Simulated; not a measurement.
# As2Li2O6, PBE: a self-consistent calculation at fixed positions

Program: an electronic-structure code (development build), plane waves with its own PAW datasets. The cell is strained, with displaced atoms. It was generated, and needn't be a real material.

## Input

Lengths are in Å, energies in eV and positions fractional. Keys for the starting density, mixing and convergence are left out.

```yaml
crystal:
  lattice:
    - [2.419632, 4.191634, -0.000674]
    - [-2.414164, 4.188477, 0.004504]
    - [-0.006924, -2.791192, 4.761833]
  atoms:
    - { symbol: As, position: [0.365863, 0.359393, 0.980705] }
    - { symbol: As, position: [0.702538, 0.668059, 0.018454] }
    - { symbol: Li, position: [0.183828, 0.113081, 0.407425] }
    - { symbol: Li, position: [0.840894, 0.821443, 0.534454] }
    - { symbol: O, position: [0.328481, 0.537422, 0.76439] }
    - { symbol: O, position: [0.007997, 0.281957, 0.796178] }
    - { symbol: O, position: [0.477073, 0.981854, 0.73126] }
    - { symbol: O, position: [0.64323, 0.489785, 0.19515] }
    - { symbol: O, position: [0.048421, 0.715281, 0.217123] }
    - { symbol: O, position: [0.446636, 0.045497, 0.230436] }
kpoints:
  mp_grid: { grid: [5, 5, 4], shift: [0.5, 0.0, 0.5] }
magnetization:
  spin_polarized: false
scf:
  occupations: { method: gaussian, width: 0.012 }
  lower_state_search: "off"
hamiltonian:
  pseudopotentials: { kind: paw }
  xc: pbe
basis:
  ecutwfc: 420
```

## Result

- Free energy: -13521.4378 eV per cell, -1352.1438 eV per atom (its zero depends on the PAW datasets)
- Energy extrapolated to zero smearing: -13521.4378 eV per cell
- Valence electrons: 72
- k-points at the start of the run: 50
- Spin: not polarised

Electrons near each atom are the smooth valence density's integral over a sphere (radii in Å: As 1.40, Li 1.40, O 0.95). The spheres may overlap, only waves up to 11 Å⁻¹ are summed, and the values aren't ionic charges.

| Atom | Electrons |
|---|---|
| As 1 | 17.73 |
| As 2 | 16.42 |
| Li 3 | 3.96 |
| Li 4 | 3.19 |
| O 5 | 5.90 |
| O 6 | 5.79 |
| O 7 | 5.79 |
| O 8 | 6.15 |
| O 9 | 5.92 |
| O 10 | 5.73 |

Long-wave Fourier components of the smooth valence density, as the integral over the cell of the density times exp(-iG·r), in electrons:

| h k l | d, Å | Re | Im |
|---|---|---|---|
| 0 0 1 | 4.763 | 25.0 | -0.44 |
| 1 1 -1 | 4.020 | -6.39 | 2.14 |
| 1 0 0 | 4.019 | -14.5 | -2.59 |
| 0 1 0 | 4.019 | -12.3 | 1.64 |
| 1 0 -1 | 3.616 | -17.5 | 2.82 |
| 1 1 0 | 3.616 | -14.8 | 1.29 |
| 0 1 -1 | 3.607 | -23.8 | 0.60 |
| 0 1 1 | 2.720 | -8.53 | -0.91 |
| 1 1 -2 | 2.717 | -4.39 | 2.08 |
| 1 0 1 | 2.716 | -3.63 | 1.88 |
| 2 1 -1 | 2.420 | 3.75 | -6.24 |
| 1 2 -1 | 2.417 | 10.6 | -4.45 |
| 1 -1 0 | 2.417 | 13.6 | -4.49 |
| 0 0 2 | 2.381 | -1.92 | -2.00 |

This state isn't known to be the ground state.
